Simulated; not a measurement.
# Si4Cr4U2, PBE: a self-consistent calculation at fixed positions

Program: an electronic-structure code (development build), plane waves with its own PAW datasets. The cell matches entry 1532855 of the Crystallography Open Database, at 1.031 times its volume per atom.

## Input

Lengths are in Å, energies in eV and positions fractional. Keys for the starting density, mixing and convergence are left out.

```yaml
crystal:
  lattice:
    - [-3.95312968, 3.95312968, 10.61475431]
    - [1.97656484, -1.97656484, 5.30737715]
    - [1.97656484, 1.97656484, -5.30737715]
  atoms:
    - { symbol: Si, position: [0.193155, 0.38631, 0.0] }
    - { symbol: Si, position: [0.693155, 0.38631, 0.0] }
    - { symbol: Si, position: [0.306845, 0.61369, 0.0] }
    - { symbol: Si, position: [0.806845, 0.61369, 0.0] }
    - { symbol: Cr, position: [0.375, 0.25, 0.5] }
    - { symbol: Cr, position: [0.875, 0.25, 0.5] }
    - { symbol: Cr, position: [0.125, 0.75, 0.5] }
    - { symbol: Cr, position: [0.625, 0.75, 0.5] }
    - { symbol: U, position: [0.0, 0.0, 0.0] }
    - { symbol: U, position: [0.5, 0.0, 0.0] }
kpoints:
  mp_grid: { grid: [3, 5, 6], shift: [0.0, 0.5, 0.0] }
magnetization:
  spin_polarized: true
scf:
  occupations: { method: fermi_dirac }
hamiltonian:
  pseudopotentials: { kind: paw }
  xc: pbe
basis:
  ecutwfc: 420
```

## Result

- Free energy: -44237.9132 eV per cell, -4423.7913 eV per atom (its zero depends on the PAW datasets)
- Energy extrapolated to zero smearing: -44237.6599 eV per cell
- Valence electrons: 100
- k-points at the start of the run: 46 (the crystal's symmetry wasn't imposed)
- Spin: collinear
- Total spin moment of the cell: about 4.5 μB

Electrons near each atom are the smooth valence density's integral over a sphere (radii in Å: Si 1.40, Cr 1.40, U 1.40). The spheres may overlap, only waves up to 11 Å⁻¹ are summed, and the values aren't ionic charges. The spin moments are the program's own, from other spheres that don't overlap.

| Atom | Electrons | Spin moment, μB |
|---|---|---|
| Si 1 | 3.80 | -0.01 |
| Si 2 | 3.80 | -0.01 |
| Si 3 | 3.80 | -0.01 |
| Si 4 | 3.80 | -0.01 |
| Cr 5 | 13.55 | -1.90 |
| Cr 6 | 13.55 | -1.90 |
| Cr 7 | 13.54 | 1.91 |
| Cr 8 | 13.54 | 1.91 |
| U 9 | 10.85 | 1.88 |
| U 10 | 10.85 | 1.88 |

Long-wave Fourier components of the smooth valence density, as the integral over the cell of the density times exp(-iG·r), in electrons:

| h k l | d, Å | Re | Im |
|---|---|---|---|
| 2 1 -1 | 5.307 | -26.9 | 0.00 |
| 2 0 0 | 3.705 | 9.35 | 0.02 |
| 0 1 0 | 3.705 | 9.35 | -0.02 |
| 2 0 -1 | 3.705 | 9.35 | -0.02 |
| 0 1 -1 | 3.705 | 9.35 | 0.02 |
| 0 0 1 | 2.795 | -22.7 | 0.00 |
| 2 -1 0 | 2.795 | -22.7 | 0.00 |
| 4 2 -2 | 2.654 | 39.9 | 0.00 |
| 4 1 -1 | 2.636 | 10.1 | 0.01 |
| 4 1 -2 | 2.636 | 10.1 | -0.01 |
| 2 2 -1 | 2.636 | 10.1 | -0.01 |
| 2 2 -2 | 2.636 | 10.1 | 0.01 |
| 2 1 0 | 2.473 | 39.9 | 0.00 |
| 4 0 -1 | 2.473 | 39.9 | 0.00 |

This state isn't known to be the ground state. An open f shell has many self-consistent states, and a run often ends in a higher one.
